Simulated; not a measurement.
# Ru4Eu2Ga6, PBE: a self-consistent calculation at fixed positions

Program: an electronic-structure code (development build), plane waves with its own PAW datasets. The cell is a known structure type with other elements put in, then strained and with its atoms displaced. It was generated, and needn't be a real material.

## Input

Lengths are in Å, energies in eV and positions fractional. Keys for the starting density, mixing and convergence are left out.

```yaml
crystal:
  lattice:
    - [5.135529, 3.830024, -0.071833]
    - [5.115585, -3.803766, -0.096168]
    - [0.086124, -0.016425, -5.282163]
  atoms:
    - { symbol: Ru, position: [0.210749, 0.202655, 0.004918] }
    - { symbol: Ru, position: [0.792891, 0.798304, 0.499901] }
    - { symbol: Ru, position: [0.792666, 0.795132, 0.997315] }
    - { symbol: Ru, position: [0.197436, 0.218167, 0.502887] }
    - { symbol: Eu, position: [0.321147, 0.667809, 0.7645] }
    - { symbol: Eu, position: [0.673096, 0.336354, 0.246338] }
    - { symbol: Ga, position: [0.551709, 0.081473, 0.752809] }
    - { symbol: Ga, position: [0.446976, 0.924566, 0.238472] }
    - { symbol: Ga, position: [0.077362, 0.561093, 0.265058] }
    - { symbol: Ga, position: [0.924326, 0.448958, 0.747921] }
    - { symbol: Ga, position: [0.935229, 0.06775, 0.736336] }
    - { symbol: Ga, position: [0.069425, 0.93304, 0.240165] }
kpoints:
  mp_grid: { grid: [3, 3, 4], shift: [0.0, 0.0, 0.0] }
magnetization:
  spin_polarized: false
scf:
  occupations: { method: fermi_dirac }
  lower_state_search: "off"
hamiltonian:
  pseudopotentials: { kind: paw }
  xc: pbe
basis:
  ecutwfc: 420
```

## Result

- Free energy: -63735.4854 eV per cell, -5311.2904 eV per atom (its zero depends on the PAW datasets)
- Energy extrapolated to zero smearing: -63734.5196 eV per cell
- Valence electrons: 176
- k-points at the start of the run: 19
- Spin: not polarised

Electrons near each atom are the smooth valence density's integral over a sphere (radii in Å: Ru 1.40, Eu 1.40, Ga 1.40). The spheres may overlap, only waves up to 11 Å⁻¹ are summed, and the values aren't ionic charges.

| Atom | Electrons |
|---|---|
| Ru 1 | 15.50 |
| Ru 2 | 15.49 |
| Ru 3 | 15.48 |
| Ru 4 | 15.49 |
| Eu 5 | 14.75 |
| Eu 6 | 14.73 |
| Ga 7 | 12.57 |
| Ga 8 | 12.60 |
| Ga 9 | 12.64 |
| Ga 10 | 12.65 |
| Ga 11 | 12.56 |
| Ga 12 | 12.58 |

Long-wave Fourier components of the smooth valence density, as its integral over the cell times exp(-iG·r), in electrons:

| h k l | d, Å | Re | Im |
|---|---|---|---|
| 1 0 0 | 6.137 | 22.6 | -0.58 |
| 0 1 0 | 6.106 | 20.6 | 0.14 |
| 0 0 1 | 5.280 | 1.09 | 0.05 |
| 1 1 0 | 5.123 | -26.7 | 1.11 |
| 0 1 1 | 4.043 | 6.50 | 1.45 |
| 1 0 1 | 4.031 | -7.56 | -0.86 |
| 1 0 -1 | 3.974 | 0.19 | -2.01 |
| 0 1 -1 | 3.946 | -2.80 | 1.81 |
| 1 -1 0 | 3.817 | 6.92 | -0.06 |
| 1 1 1 | 3.739 | -0.38 | -1.81 |
| 1 1 -1 | 3.618 | 2.52 | -0.83 |
| 2 1 0 | 3.124 | -17.4 | -0.53 |
| 1 2 0 | 3.112 | -21.1 | 0.45 |
| 1 -1 -1 | 3.103 | 24.4 | -2.29 |

This state isn't known to be the ground state.
